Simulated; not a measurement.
# Pt3F9, PBEsol with spin-orbit coupling: a self-consistent calculation at fixed positions

Program: an electronic-structure code (development build), plane waves with its own PAW datasets. The cell is a known structure type with other elements put in, at an estimated volume. It was generated, and needn't be a real material.

## Input

Lengths are in Å, energies in eV and positions fractional. Keys for the starting density, mixing and convergence are left out.

```yaml
crystal:
  lattice:
    - [5.163517, 0.0, 0.0]
    - [-2.581759, 4.471739, 0.0]
    - [0.0, 0.0, 7.239149]
  atoms:
    - { symbol: Pt, position: [0.0, 0.0, 0.0] }
    - { symbol: Pt, position: [0.3333, 0.6667, 0.667] }
    - { symbol: Pt, position: [0.6667, 0.3333, 0.333] }
    - { symbol: F, position: [0.667, 0.667, 0.5] }
    - { symbol: F, position: [0.333, 0.0, 0.5] }
    - { symbol: F, position: [0.0, 0.333, 0.5] }
    - { symbol: F, position: [0.167, 0.833, 0.167] }
    - { symbol: F, position: [0.167, 0.334, 0.167] }
    - { symbol: F, position: [0.666, 0.833, 0.167] }
    - { symbol: F, position: [0.833, 0.167, 0.833] }
    - { symbol: F, position: [0.334, 0.167, 0.833] }
    - { symbol: F, position: [0.833, 0.666, 0.833] }
kpoints:
  mp_grid: { grid: [4, 4, 3], shift: [0.0, 0.0, 0.5] }
magnetization:
  noncollinear: true
  spin_orbit: true
scf:
  occupations: { method: fermi_dirac }
hamiltonian:
  pseudopotentials: { kind: paw_fr }
  xc: pbesol
basis:
  ecutwfc: 420
```

## Result

- Free energy: -44441.6946 eV per cell, -3703.4745 eV per atom (its zero depends on the PAW datasets)
- Energy extrapolated to zero smearing: -44441.5567 eV per cell
- Valence electrons: 117
- k-points at the start of the run: 17
- Spin: spinor wavefunctions, with every site's spin moment under 0.01 μB

Electrons near each atom are the smooth valence density's integral over a sphere (radii in Å: Pt 1.40, F 0.96). The spheres may overlap, only waves up to 11 Å⁻¹ are summed, and the values aren't ionic charges.

| Atom | Electrons |
|---|---|
| Pt 1 | 17.76 |
| Pt 2 | 16.41 |
| Pt 3 | 16.41 |
| F 4 | 6.61 |
| F 5 | 6.61 |
| F 6 | 6.61 |
| F 7 | 6.66 |
| F 8 | 6.66 |
| F 9 | 6.66 |
| F 10 | 6.66 |
| F 11 | 6.66 |
| F 12 | 6.66 |

Long-wave Fourier components of the smooth valence density, as its integral over the cell times exp(-iG·r), in electrons:

| h k l | d, Å | Re | Im |
|---|---|---|---|
| 0 0 1 | 7.239 | -0.06 | 0.00 |
| 0 1 0 | 4.472 | 6.11 | 0.00 |
| 1 0 0 | 4.472 | 6.11 | 0.00 |
| 1 -1 0 | 4.472 | 6.10 | 0.00 |
| 0 1 1 | 3.804 | 11.8 | 0.00 |
| 0 1 -1 | 3.804 | 31.7 | 0.00 |
| 1 0 1 | 3.804 | 31.7 | 0.00 |
| 1 0 -1 | 3.804 | 11.8 | 0.00 |
| 1 -1 1 | 3.804 | 11.8 | 0.00 |
| 1 -1 -1 | 3.804 | 31.7 | 0.00 |
| 0 0 2 | 3.620 | -0.34 | 0.00 |
| 0 1 2 | 2.813 | 35.4 | 0.00 |
| 0 1 -2 | 2.813 | -10.6 | 0.00 |
| 1 0 2 | 2.813 | -10.6 | 0.00 |

A later search on this cell and these settings reached a state 3.1 meV per atom lower, so the state above isn't the ground state.
